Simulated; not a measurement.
# Pd2Cu2Se10Rb2, PBE: a self-consistent calculation at fixed positions

Program: an electronic-structure code (development build), plane waves with its own PAW datasets. The cell is strained, with displaced atoms. It was generated, and needn't be a real material.

## Input

Lengths are in Å, energies in eV and positions fractional. Keys for the starting density, mixing and convergence are left out.

```yaml
crystal:
  lattice:
    - [6.147933, -0.049081, -0.018152]
    - [-0.05704, 7.325057, 0.107871]
    - [-1.906089, 0.14545, 8.737588]
  atoms:
    - { symbol: Pd, position: [0.501354, 0.001094, 0.515767] }
    - { symbol: Pd, position: [0.518969, 0.477301, 0.503809] }
    - { symbol: Cu, position: [0.074253, 0.247883, 0.547258] }
    - { symbol: Cu, position: [0.900765, 0.75769, 0.347759] }
    - { symbol: Se, position: [0.746584, 0.23818, 0.628245] }
    - { symbol: Se, position: [0.267125, 0.772783, 0.360892] }
    - { symbol: Se, position: [0.752617, 0.232278, 0.914283] }
    - { symbol: Se, position: [0.31225, 0.768625, 0.094529] }
    - { symbol: Se, position: [0.022007, 0.74836, 0.644064] }
    - { symbol: Se, position: [0.961097, 0.250249, 0.328948] }
    - { symbol: Se, position: [0.280333, 0.996642, 0.708531] }
    - { symbol: Se, position: [0.629901, 0.511919, 0.264155] }
    - { symbol: Se, position: [0.70218, 0.993765, 0.310091] }
    - { symbol: Se, position: [0.30327, 0.547137, 0.710214] }
    - { symbol: Rb, position: [0.310015, 0.269782, 0.078601] }
    - { symbol: Rb, position: [0.741415, 0.737012, 0.941079] }
kpoints:
  mp_grid: { grid: [3, 3, 2], shift: [0.0, 0.0, 0.0] }
magnetization:
  spin_polarized: false
scf:
  occupations: { method: fermi_dirac }
  lower_state_search: "off"
hamiltonian:
  pseudopotentials: { kind: paw }
  xc: pbe
basis:
  ecutwfc: 420
```

## Result

- Free energy: -88424.6846 eV per cell, -5526.5428 eV per atom (its zero depends on the PAW datasets)
- Energy extrapolated to zero smearing: -88424.6663 eV per cell
- Valence electrons: 252
- k-points at the start of the run: 10
- Spin: not polarised

Electrons near each atom are the smooth valence density's integral over a sphere (radii in Å: Pd 1.40, Cu 1.40, Se 1.40, Rb 1.40). The spheres may overlap, only waves up to 11 Å⁻¹ are summed, and the values aren't ionic charges.

| Atom | Electrons |
|---|---|
| Pd 1 | 17.51 |
| Pd 2 | 17.38 |
| Cu 3 | 19.25 |
| Cu 4 | 19.02 |
| Se 5 | 15.23 |
| Se 6 | 15.13 |
| Se 7 | 14.87 |
| Se 8 | 14.92 |
| Se 9 | 15.12 |
| Se 10 | 15.51 |
| Se 11 | 15.07 |
| Se 12 | 15.03 |
| Se 13 | 15.29 |
| Se 14 | 15.07 |
| Rb 15 | 7.49 |
| Rb 16 | 7.46 |

Long-wave Fourier components of the smooth valence density, as its integral over the cell times exp(-iG·r), in electrons:

| h k l | d, Å | Re | Im |
|---|---|---|---|
| 0 0 1 | 8.729 | -73.1 | -11.0 |
| 0 1 0 | 7.322 | 6.79 | 3.61 |
| 1 0 0 | 6.003 | -5.42 | 4.12 |
| 0 1 1 | 5.693 | 17.9 | 7.51 |
| 1 0 -1 | 5.535 | -31.4 | -0.01 |
| 0 1 -1 | 5.530 | -28.8 | 5.05 |
| 1 -1 0 | 4.663 | -24.0 | 5.74 |
| 1 1 0 | 4.622 | 37.5 | -5.48 |
| 1 0 1 | 4.512 | 13.9 | 2.69 |
| 1 -1 -1 | 4.474 | -11.5 | 12.4 |
| 0 0 2 | 4.364 | -2.43 | -2.07 |
| 1 1 -1 | 4.359 | 10.6 | -4.68 |
| 1 0 -2 | 3.960 | 28.7 | -10.8 |
| 1 1 1 | 3.856 | -4.24 | 3.72 |

This state isn't known to be the ground state.
